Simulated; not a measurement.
# Cu2Ga2Se4, PBE +U with spin-orbit coupling: a self-consistent calculation at fixed positions

Program: an electronic-structure code (development build), plane waves with its own PAW datasets. The cell matches entry 1563485 of the Crystallography Open Database, at 1.006 times its volume per atom.

## Input

Lengths are in Å, energies in eV and positions fractional. Keys for the starting density, mixing and convergence are left out.

```yaml
crystal:
  lattice:
    - [0.0, 5.630256, 0.0]
    - [5.630256, 0.0, 0.0]
    - [2.815128, 2.815128, -5.523945]
  atoms:
    - { symbol: Cu, position: [0.0, 0.0, 0.0], spin: 1, spin_axis: [0.41344, 0.41344, -0.81126] }
    - { symbol: Cu, position: [0.75, 0.25, 0.5], spin: 1, spin_axis: [0.41344, 0.41344, -0.81126] }
    - { symbol: Ga, position: [0.5, 0.5, 0.0] }
    - { symbol: Ga, position: [0.25, 0.75, 0.5] }
    - { symbol: Se, position: [0.375, 0.37562, 0.75] }
    - { symbol: Se, position: [0.62438, 0.125, 0.25] }
    - { symbol: Se, position: [0.875, 0.87438, 0.75] }
    - { symbol: Se, position: [0.12562, 0.625, 0.25] }
kpoints:
  mp_grid: { grid: [4, 4, 3], shift: [0.5, 0.5, 0.5] }
magnetization:
  noncollinear: true
  spin_orbit: true
scf:
  occupations: { method: fermi_dirac }
hamiltonian:
  pseudopotentials: { kind: paw_fr }
  xc: pbe
  hubbard:
    sites: [{ species: Cu, l: d, u_eff: 2.44 }]
    projectors: all-electron-ortho-atomic
basis:
  ecutwfc: 420
```

## Result

- Free energy: -42697.6358 eV per cell, -5337.2045 eV per atom (its zero depends on the PAW datasets)
- Energy extrapolated to zero smearing: -42697.6357 eV per cell
- Valence electrons: 128
- k-points at the start of the run: 26
- Spin: spinor wavefunctions, with every site's spin moment under 0.01 μB

Electrons near each atom are the smooth valence density's integral over a sphere (radii in Å: Cu 1.40, Ga 1.40, Se 1.40). The spheres may overlap, only waves up to 11 Å⁻¹ are summed, and the values aren't ionic charges.

| Atom | Electrons |
|---|---|
| Cu 1 | 18.59 |
| Cu 2 | 18.59 |
| Ga 3 | 12.12 |
| Ga 4 | 12.12 |
| Se 5 | 15.15 |
| Se 6 | 15.15 |
| Se 7 | 15.15 |
| Se 8 | 15.15 |

Eigenvalues of the Hubbard occupation matrices (spin and orbital together):

- Cu 1 3d: 0.98 0.98 0.98 0.98 0.98 0.98 0.99 0.99 0.99 0.99
- Cu 2 3d: 0.98 0.98 0.98 0.98 0.98 0.98 0.99 0.99 0.99 0.99

Long-wave Fourier components of the smooth valence density, as its integral over the cell times exp(-iG·r), in electrons:

| h k l | d, Å | Re | Im |
|---|---|---|---|
| 0 1 0 | 5.016 | 5.98 | -5.98 |
| 0 1 1 | 5.016 | 5.98 | 5.98 |
| 1 0 0 | 5.016 | 5.98 | 5.98 |
| 1 0 1 | 5.016 | 5.98 | -5.98 |
| 1 1 0 | 3.230 | 48.9 | 45.6 |
| 1 1 2 | 3.230 | 48.9 | -45.6 |
| 1 -1 1 | 3.230 | 48.9 | 45.6 |
| 1 -1 -1 | 3.230 | 48.9 | -45.6 |
| 0 1 2 | 3.082 | 5.74 | -5.74 |
| 0 1 -1 | 3.082 | 5.74 | 5.74 |
| 1 0 2 | 3.082 | 5.74 | 5.74 |
| 1 0 -1 | 3.082 | 5.74 | -5.74 |
| 0 2 1 | 2.815 | 4.09 | 0.00 |
| 2 0 1 | 2.815 | 4.09 | 0.00 |

This state isn't known to be the ground state.
